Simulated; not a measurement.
# CuHgCl6Cs2, PBEsol +U: a self-consistent calculation at fixed positions

Program: an electronic-structure code (development build), plane waves with its own PAW datasets. The cell is a known structure type with other elements put in, at an estimated volume. It was generated, and needn't be a real material.

## Input

Lengths are in Å, energies in eV and positions fractional. Keys for the starting density, mixing and convergence are left out.

```yaml
crystal:
  lattice:
    - [0.0, 7.53298312, 0.0]
    - [7.53298312, 0.0, 0.0]
    - [3.76649156, 3.76649156, -5.51087616]
  atoms:
    - { symbol: Cu, position: [0.0, 0.0, 0.0] }
    - { symbol: Hg, position: [0.5, 0.5, 0.0] }
    - { symbol: Cl, position: [0.288, 0.288, 0.424] }
    - { symbol: Cl, position: [0.712, 0.712, 0.576] }
    - { symbol: Cs, position: [0.75, 0.25, 0.5] }
    - { symbol: Cs, position: [0.25, 0.75, 0.5] }
    - { symbol: Cl, position: [0.218, 0.218, 0.0] }
    - { symbol: Cl, position: [0.218, 0.782, 0.0] }
    - { symbol: Cl, position: [0.782, 0.782, 0.0] }
    - { symbol: Cl, position: [0.782, 0.218, 0.0] }
kpoints:
  mp_grid: { grid: [3, 3, 3], shift: [0.0, 0.0, 0.5] }
magnetization:
  spin_polarized: true
scf:
  occupations: { method: fermi_dirac, width: 0.1193 }
hamiltonian:
  pseudopotentials: { kind: paw }
  xc: pbesol
  hubbard:
    projectors: all-electron-ortho-atomic
    sites:
      - { species: Cu, l: d, u_eff: 2.29 }
      - { species: Cl, l: p, u_eff: 0.0 }
    v: [{ species: [Cu, Cl], l: [d, p], v: 0.99, r_cut: 2.787 }]
basis:
  ecutwfc: 420
```

## Result

- Free energy: -37804.7165 eV per cell, -3780.4717 eV per atom (its zero depends on the PAW datasets)
- Energy extrapolated to zero smearing: -37804.7105 eV per cell
- Valence electrons: 99
- k-points at the start of the run: 6
- Spin: collinear
- Total spin moment of the cell: about 1.0 μB

Electrons near each atom are the smooth valence density's integral over a sphere (radii in Å: Cu 1.40, Hg 1.40, Cl 1.28, Cs 1.40). The spheres may overlap, only waves up to 11 Å⁻¹ are summed, and the values aren't ionic charges. The spin moments are the program's own, from other spheres that don't overlap.

| Atom | Electrons | Spin moment, μB |
|---|---|---|
| Cu 1 | 18.43 | 0.46 |
| Hg 2 | 18.55 | 0.02 |
| Cl 3 | 6.20 | 0.02 |
| Cl 4 | 6.20 | 0.02 |
| Cs 5 | 6.67 | 0.00 |
| Cs 6 | 6.67 | 0.00 |
| Cl 7 | 6.17 | 0.09 |
| Cl 8 | 6.17 | 0.09 |
| Cl 9 | 6.17 | 0.09 |
| Cl 10 | 6.17 | 0.09 |

Long-wave Fourier components of the smooth valence density, as its integral over the cell times exp(-iG·r), in electrons:

| h k l | d, Å | Re | Im |
|---|---|---|---|
| 0 1 0 | 6.219 | 2.00 | 0.00 |
| 0 1 1 | 6.219 | 2.00 | 0.00 |
| 1 0 0 | 6.219 | 2.00 | 0.00 |
| 1 0 1 | 6.219 | 2.00 | 0.00 |
| 0 0 1 | 5.511 | 34.8 | 0.00 |
| 1 1 1 | 5.327 | 34.0 | 0.00 |
| 1 -1 0 | 5.327 | 34.0 | 0.00 |
| 1 1 0 | 3.830 | 31.8 | 0.00 |
| 1 1 2 | 3.830 | 31.8 | 0.00 |
| 1 -1 1 | 3.830 | 31.8 | 0.00 |
| 1 -1 -1 | 3.830 | 31.8 | 0.00 |
| 0 2 1 | 3.767 | 31.0 | 0.00 |
| 2 0 1 | 3.767 | 31.0 | 0.00 |
| 0 1 2 | 3.302 | 10.1 | 0.00 |

This state isn't known to be the ground state.
